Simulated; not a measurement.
# LaC2H6, a composed functional: a self-consistent calculation at fixed positions

Program: an electronic-structure code (development build), plane waves with its own PAW datasets. The system is an isolated atom, molecule or cluster in a periodic box.

## Input

Lengths are in Å, energies in eV and positions fractional. Keys for the starting density, mixing and convergence are left out.

```yaml
crystal:
  lattice:
    - [12.393664, 0.0, 0.0]
    - [0.0, 10.894436, 0.0]
    - [0.0, 0.0, 13.73815]
  atoms:
    - { symbol: La, position: [0.499406172, 0.624110159, 0.486650188] }
    - { symbol: C, position: [0.585141853, 0.469690289, 0.366684059] }
    - { symbol: H, position: [0.574640323, 0.375889841, 0.394712149] }
    - { symbol: H, position: [0.54565114, 0.476138446, 0.298082917] }
    - { symbol: H, position: [0.669580536, 0.492226688, 0.358265429] }
    - { symbol: C, position: [0.416310536, 0.515062678, 0.63507299] }
    - { symbol: H, position: [0.431170665, 0.414092504, 0.627516512] }
    - { symbol: H, position: [0.454674921, 0.54430513, 0.701917083] }
    - { symbol: H, position: [0.330419464, 0.535379419, 0.637311774] }
kpoints:
  mp_grid: { grid: [1, 1, 1], shift: [0.0, 0.0, 0.0] }
magnetization:
  spin_polarized: false
scf:
  occupations: { method: fermi_dirac }
  lower_state_search: "off"
hamiltonian:
  pseudopotentials: { kind: paw }
  xc:
    exchange: { pbe: { weight: 1.0, kappa: 0.772, mu: 0.2708 } }
    correlation: lyp
total_charge: -1
basis:
  ecutwfc: 420
```

## Result

- Free energy: -6898.0147 eV per cell, -766.4461 eV per atom (its zero depends on the PAW datasets)
- Energy extrapolated to zero smearing: -6897.9786 eV per cell
- Valence electrons: 26
- k-points at the start of the run: 1
- Spin: not polarised

Electrons near each atom are the smooth valence density's integral over a sphere (radii in Å: La 1.40, C 1.06, H 0.66). The spheres may overlap, only waves up to 11 Å⁻¹ are summed, and the values aren't ionic charges.

| Atom | Electrons |
|---|---|
| La 1 | 8.13 |
| C 2 | 4.41 |
| H 3 | 0.86 |
| H 4 | 0.91 |
| H 5 | 0.88 |
| C 6 | 4.36 |
| H 7 | 0.84 |
| H 8 | 0.88 |
| H 9 | 0.87 |

Long-wave Fourier components of the smooth valence density, as its integral over the cell times exp(-iG·r), in electrons:

| h k l | d, Å | Re | Im |
|---|---|---|---|
| 0 0 1 | 13.738 | -19.2 | -0.79 |
| 1 0 0 | 12.394 | -21.9 | 0.03 |
| 0 1 0 | 10.894 | -20.4 | 5.84 |
| 1 0 1 | 9.202 | 21.8 | 0.61 |
| 1 0 -1 | 9.202 | 11.2 | -0.75 |
| 0 1 1 | 8.536 | 13.6 | -5.30 |
| 0 1 -1 | 8.536 | 15.5 | -6.03 |
| 1 1 0 | 8.182 | 18.2 | -5.26 |
| 1 -1 0 | 8.182 | 16.1 | 5.37 |
| 1 1 1 | 7.030 | -17.4 | 4.44 |
| 1 1 -1 | 7.030 | -8.79 | 5.97 |
| 1 -1 1 | 7.030 | -17.5 | -5.09 |
| 1 -1 -1 | 7.030 | -6.14 | -5.36 |
| 0 0 2 | 6.869 | 5.89 | 1.45 |

This state isn't known to be the ground state.
